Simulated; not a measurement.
# K2TeCl6, r2SCAN: a self-consistent calculation at fixed positions

Program: an electronic-structure code (development build), plane waves with its own PAW datasets. The cell is a known structure type with other elements put in, at an estimated volume. It was generated, and needn't be a real material.

## Input

Lengths are in Å, energies in eV and positions fractional. Keys for the starting density, mixing and convergence are left out.

```yaml
crystal:
  lattice:
    - [0.0, 5.243313, 5.243313]
    - [5.243313, 0.0, 5.243313]
    - [5.243313, 5.243313, 0.0]
  atoms:
    - { symbol: K, position: [0.25, 0.25, 0.25] }
    - { symbol: K, position: [0.75, 0.75, 0.75] }
    - { symbol: Te, position: [0.0, 0.0, 0.0] }
    - { symbol: Cl, position: [0.7532, 0.2468, 0.2468] }
    - { symbol: Cl, position: [0.2468, 0.7532, 0.2468] }
    - { symbol: Cl, position: [0.2468, 0.7532, 0.7532] }
    - { symbol: Cl, position: [0.7532, 0.2468, 0.7532] }
    - { symbol: Cl, position: [0.2468, 0.2468, 0.7532] }
    - { symbol: Cl, position: [0.7532, 0.7532, 0.2468] }
kpoints:
  mp_grid: { grid: [3, 3, 3], shift: [0.0, 0.0, 0.0] }
magnetization:
  spin_polarized: false
scf:
  occupations: { method: fermi_dirac }
  lower_state_search: "off"
hamiltonian:
  pseudopotentials: { kind: paw }
  xc: r2scan
basis:
  ecutwfc: 500
```

## Result

- Free energy: -16593.7286 eV per cell, -1843.7476 eV per atom (its zero depends on the PAW datasets)
- Energy extrapolated to zero smearing: -16593.7286 eV per cell
- Valence electrons: 76
- k-points at the start of the run: 4
- Spin: not polarised

Electrons near each atom are the smooth valence density's integral over a sphere (radii in Å: K 1.40, Te 1.40, Cl 1.28). The spheres may overlap, only waves up to 11 Å⁻¹ are summed, and the values aren't ionic charges.

| Atom | Electrons |
|---|---|
| K 1 | 7.76 |
| K 2 | 7.76 |
| Te 3 | 13.74 |
| Cl 4 | 6.17 |
| Cl 5 | 6.17 |
| Cl 6 | 6.17 |
| Cl 7 | 6.17 |
| Cl 8 | 6.17 |
| Cl 9 | 6.17 |

Long-wave Fourier components of the smooth valence density, as its integral over the cell times exp(-iG·r), in electrons:

| h k l | d, Å | Re | Im |
|---|---|---|---|
| 0 0 1 | 6.054 | 14.1 | 0.00 |
| 0 1 0 | 6.054 | 14.1 | 0.00 |
| 1 0 0 | 6.054 | 14.1 | 0.00 |
| 1 1 1 | 6.054 | 14.1 | 0.00 |
| 0 1 1 | 5.243 | 9.99 | 0.00 |
| 1 0 1 | 5.243 | 9.99 | 0.00 |
| 1 1 0 | 5.243 | 9.99 | 0.00 |
| 0 1 -1 | 3.708 | 13.4 | 0.00 |
| 1 0 -1 | 3.708 | 13.4 | 0.00 |
| 1 1 2 | 3.708 | 13.4 | 0.00 |
| 1 2 1 | 3.708 | 13.4 | 0.00 |
| 1 -1 0 | 3.708 | 13.4 | 0.00 |
| 2 1 1 | 3.708 | 13.4 | 0.00 |
| 1 1 -1 | 3.162 | 9.41 | 0.00 |

This state isn't known to be the ground state.
